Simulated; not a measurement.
# RuO3Pb, LDA +U with spin-orbit coupling: a self-consistent calculation at fixed positions

Program: an electronic-structure code (development build), plane waves with its own PAW datasets. The cell is a known structure type with other elements put in, at an estimated volume, with no exact symmetry. It was generated, and needn't be a real material.

## Input

Lengths are in Å, energies in eV and positions fractional. Keys for the starting density, mixing and convergence are left out.

```yaml
crystal:
  lattice:
    - [3.98348206, 0.0, 0.0]
    - [0.0, 3.98348206, 0.0]
    - [0.0, 0.0, 3.98348206]
  atoms:
    - { symbol: Ru, position: [0.002918886, 0.963987354, 0.021743232] }
    - { symbol: O, position: [0.481391943, 0.989015591, 0.9864012] }
    - { symbol: O, position: [0.005396369, 0.497680537, 0.994839841] }
    - { symbol: O, position: [0.010211937, 0.992235803, 0.505143541] }
    - { symbol: Pb, position: [0.479069132, 0.503459764, 0.465340905] }
kpoints:
  mp_grid: { grid: [5, 5, 5], shift: [0.0, 0.0, 0.0] }
magnetization:
  noncollinear: true
  spin_orbit: true
scf:
  occupations: { method: fermi_dirac }
hamiltonian:
  pseudopotentials: { kind: paw_fr }
  xc: lda
  hubbard:
    projectors: all-electron-ortho-atomic
    sites: [{ species: Ru, l: d, u: 4.22, j: 0.83 }]
basis:
  ecutwfc: 420
```

## Result

- Free energy: -19058.2463 eV per cell, -3811.6493 eV per atom (its zero depends on the PAW datasets)
- Energy extrapolated to zero smearing: -19058.1925 eV per cell
- Valence electrons: 48
- k-points at the start of the run: 63
- Spin: spinor wavefunctions, with every site's spin moment under 0.01 μB

Electrons near each atom are the smooth valence density's integral over a sphere (radii in Å: Ru 1.40, O 0.95, Pb 1.40). The spheres may overlap, only waves up to 11 Å⁻¹ are summed, and the values aren't ionic charges.

| Atom | Electrons |
|---|---|
| Ru 1 | 15.85 |
| O 2 | 5.64 |
| O 3 | 5.65 |
| O 4 | 5.63 |
| Pb 5 | 11.78 |

Eigenvalues of the Hubbard occupation matrices (spin and orbital together):

- Ru 1 4d: 0.39 0.39 0.39 0.39 0.59 0.59 0.91 0.91 0.92 0.92

Long-wave Fourier components of the smooth valence density, as its integral over the cell times exp(-iG·r), in electrons:

| h k l | d, Å | Re | Im |
|---|---|---|---|
| 0 0 1 | 3.983 | 7.38 | -2.83 |
| 0 1 0 | 3.983 | 7.00 | 3.33 |
| 1 0 0 | 3.983 | 7.38 | -2.53 |
| 0 1 1 | 2.817 | 11.4 | 2.54 |
| 0 1 -1 | 2.817 | 10.8 | 1.22 |
| 1 0 1 | 2.817 | 11.2 | 0.52 |
| 1 0 -1 | 2.817 | 11.5 | 0.19 |
| 1 1 0 | 2.817 | 11.5 | 1.84 |
| 1 -1 0 | 2.817 | 11.3 | -1.61 |
| 1 1 1 | 2.300 | -8.46 | -2.04 |
| 1 1 -1 | 2.300 | -9.23 | 2.79 |
| 1 -1 1 | 2.300 | -8.96 | -4.54 |
| 1 -1 -1 | 2.300 | -8.86 | 0.27 |
| 0 0 2 | 1.992 | 18.1 | 0.74 |

A later search on this cell and these settings reached a lower state, so the state above isn't the ground state.
